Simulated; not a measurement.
# Li4Ir2Sn2Se8, r2SCAN: a self-consistent calculation at fixed positions

Program: an electronic-structure code (development build), plane waves with its own PAW datasets. The cell is a known structure type with other elements put in, at an estimated volume. It was generated, and needn't be a real material.

## Input

Lengths are in Å, energies in eV and positions fractional. Keys for the starting density, mixing and convergence are left out.

```yaml
crystal:
  lattice:
    - [6.618364, 0.0, 0.0]
    - [0.0, 7.00984, 0.0]
    - [0.001732, 0.0, 8.28485]
  atoms:
    - { symbol: Li, position: [0.296, 0.1626, 0.447] }
    - { symbol: Li, position: [0.796, 0.8374, 0.947] }
    - { symbol: Li, position: [0.308, 0.66, 0.207] }
    - { symbol: Li, position: [0.808, 0.34, 0.707] }
    - { symbol: Ir, position: [0.7995, 0.32729, 0.2065] }
    - { symbol: Ir, position: [0.2995, 0.67271, 0.7065] }
    - { symbol: Sn, position: [0.29901, 0.17253, 0.95221] }
    - { symbol: Sn, position: [0.79901, 0.82747, 0.45221] }
    - { symbol: Se, position: [0.4287, 0.3297, 0.1985] }
    - { symbol: Se, position: [0.9287, 0.6703, 0.6985] }
    - { symbol: Se, position: [0.9231, 0.183, 0.9564] }
    - { symbol: Se, position: [0.4231, 0.817, 0.4564] }
    - { symbol: Se, position: [0.4177, 0.837, 0.9502] }
    - { symbol: Se, position: [0.9177, 0.163, 0.4502] }
    - { symbol: Se, position: [0.424, 0.342, 0.7082] }
    - { symbol: Se, position: [0.924, 0.658, 0.2082] }
kpoints:
  mp_grid: { grid: [3, 3, 2], shift: [0.0, 0.0, 0.0] }
magnetization:
  spin_polarized: false
scf:
  occupations: { method: fermi_dirac, width: 0.0212 }
  lower_state_search: "off"
hamiltonian:
  pseudopotentials: { kind: paw }
  xc: r2scan
basis:
  ecutwfc: 500
```

## Result

- Free energy: -80627.1617 eV per cell, -5039.1976 eV per atom (its zero depends on the PAW datasets)
- Energy extrapolated to zero smearing: -80627.1437 eV per cell
- Valence electrons: 202
- k-points at the start of the run: 8
- Spin: not polarised

Electrons near each atom are the smooth valence density's integral over a sphere (radii in Å: Li 1.40, Ir 1.40, Sn 1.40, Se 1.40). The spheres may overlap, only waves up to 11 Å⁻¹ are summed, and the values aren't ionic charges.

| Atom | Electrons |
|---|---|
| Li 1 | 2.75 |
| Li 2 | 2.75 |
| Li 3 | 2.86 |
| Li 4 | 2.86 |
| Ir 5 | 15.93 |
| Ir 6 | 15.93 |
| Sn 7 | 12.43 |
| Sn 8 | 12.43 |
| Se 9 | 15.18 |
| Se 10 | 15.18 |
| Se 11 | 15.19 |
| Se 12 | 15.19 |
| Se 13 | 15.16 |
| Se 14 | 15.16 |
| Se 15 | 15.15 |
| Se 16 | 15.15 |

Long-wave Fourier components of the smooth valence density, as its integral over the cell times exp(-iG·r), in electrons:

| h k l | d, Å | Re | Im |
|---|---|---|---|
| 0 1 0 | 7.010 | -5.73 | 0.00 |
| 0 1 1 | 5.351 | -16.7 | -24.5 |
| 0 1 -1 | 5.351 | 16.7 | -24.5 |
| 1 0 1 | 5.171 | 23.6 | -20.2 |
| 1 0 -1 | 5.170 | -32.0 | -2.17 |
| 1 1 0 | 4.812 | 6.73 | -2.29 |
| 1 -1 0 | 4.812 | -6.73 | 2.29 |
| 1 1 1 | 4.162 | -11.9 | -8.08 |
| 1 -1 1 | 4.162 | -11.9 | -8.08 |
| 1 1 -1 | 4.161 | 2.64 | -13.0 |
| 1 -1 -1 | 4.161 | 2.64 | -13.0 |
| 0 0 2 | 4.142 | -5.38 | -1.26 |
| 0 1 2 | 3.566 | 59.0 | 38.9 |
| 0 1 -2 | 3.566 | 59.0 | -38.9 |

This state isn't known to be the ground state.
